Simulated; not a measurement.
# Li8Zn4Si4, PBE: a self-consistent calculation at fixed positions

Program: an electronic-structure code (development build), plane waves with its own PAW datasets. The cell is a slab in vacuum. It was generated, and needn't be a real material.

## Input

Lengths are in Å, energies in eV and positions fractional. Keys for the starting density, mixing and convergence are left out.

```yaml
crystal:
  lattice:
    - [7.60507, 0.0, 0.0]
    - [-3.706147, -16.511149, 0.0]
    - [0.0, 0.0, 13.356811]
  atoms:
    - { symbol: Li, position: [0.345869, 0.968948, 0.087957] }
    - { symbol: Li, position: [0.093236, 0.051536, 0.085448] }
    - { symbol: Zn, position: [0.534552, 0.633209, 0.156139] }
    - { symbol: Zn, position: [0.922134, 0.391972, 0.029942] }
    - { symbol: Li, position: [0.605336, 0.452987, 0.004289] }
    - { symbol: Li, position: [0.34004, 0.53879, 0.017473] }
    - { symbol: Zn, position: [0.667363, 0.883211, 0.110919] }
    - { symbol: Zn, position: [0.793833, 0.132165, 0.068605] }
    - { symbol: Si, position: [0.47222, 0.133292, 0.073412] }
    - { symbol: Si, position: [0.981881, 0.878954, 0.118879] }
    - { symbol: Li, position: [0.528135, 0.294783, 0.045918] }
    - { symbol: Li, position: [0.89234, 0.717378, 0.126069] }
    - { symbol: Li, position: [0.301322, 0.810038, 0.111688] }
    - { symbol: Li, position: [0.160202, 0.19645, 0.051069] }
    - { symbol: Si, position: [0.203531, 0.622999, 0.155901] }
    - { symbol: Si, position: [0.253615, 0.388912, 0.027346] }
kpoints:
  mp_grid: { grid: [3, 1, 1], shift: [0.0, 0.0, 0.0] }
magnetization:
  spin_polarized: false
scf:
  occupations: { method: fermi_dirac }
  lower_state_search: "off"
hamiltonian:
  pseudopotentials: { kind: paw }
  xc: pbe
basis:
  ecutwfc: 420
```

## Result

- Free energy: -17445.1917 eV per cell, -1090.3245 eV per atom (its zero depends on the PAW datasets)
- Energy extrapolated to zero smearing: -17444.8547 eV per cell
- Valence electrons: 88
- k-points at the start of the run: 2
- Spin: not polarised

Electrons near each atom are the smooth valence density's integral over a sphere (radii in Å: Li 1.40, Zn 1.40, Si 1.40). The spheres may overlap, only waves up to 11 Å⁻¹ are summed, and the values aren't ionic charges.

| Atom | Electrons |
|---|---|
| Li 1 | 2.49 |
| Li 2 | 2.48 |
| Zn 3 | 10.98 |
| Zn 4 | 10.95 |
| Li 5 | 2.45 |
| Li 6 | 2.64 |
| Zn 7 | 11.00 |
| Zn 8 | 11.00 |
| Si 9 | 2.95 |
| Si 10 | 2.94 |
| Li 11 | 2.48 |
| Li 12 | 2.41 |
| Li 13 | 2.40 |
| Li 14 | 2.45 |
| Si 15 | 2.82 |
| Si 16 | 2.93 |

Long-wave Fourier components of the smooth valence density, as the integral over the cell of the density times exp(-iG·r), in electrons:

| h k l | d, Å | Re | Im |
|---|---|---|---|
| 0 1 0 | 16.511 | -0.02 | 0.02 |
| 0 0 1 | 13.357 | 69.9 | -41.5 |
| 0 1 1 | 10.384 | 11.6 | -10.9 |
| 0 1 -1 | 10.384 | -11.0 | -3.76 |
| 0 2 0 | 8.256 | 2.33 | 0.05 |
| 1 0 0 | 7.420 | -5.32 | 14.5 |
| 1 -1 0 | 7.402 | -0.89 | 21.7 |
| 0 2 1 | 7.022 | -2.97 | 5.54 |
| 0 2 -1 | 7.022 | 9.29 | 2.49 |
| 0 0 2 | 6.678 | 31.1 | -56.4 |
| 1 0 1 | 6.487 | 6.34 | 19.4 |
| 1 0 -1 | 6.487 | -8.41 | 5.17 |
| 1 -1 1 | 6.474 | 8.39 | 12.3 |
| 1 -1 -1 | 6.474 | -16.3 | 20.3 |

This state isn't known to be the ground state.
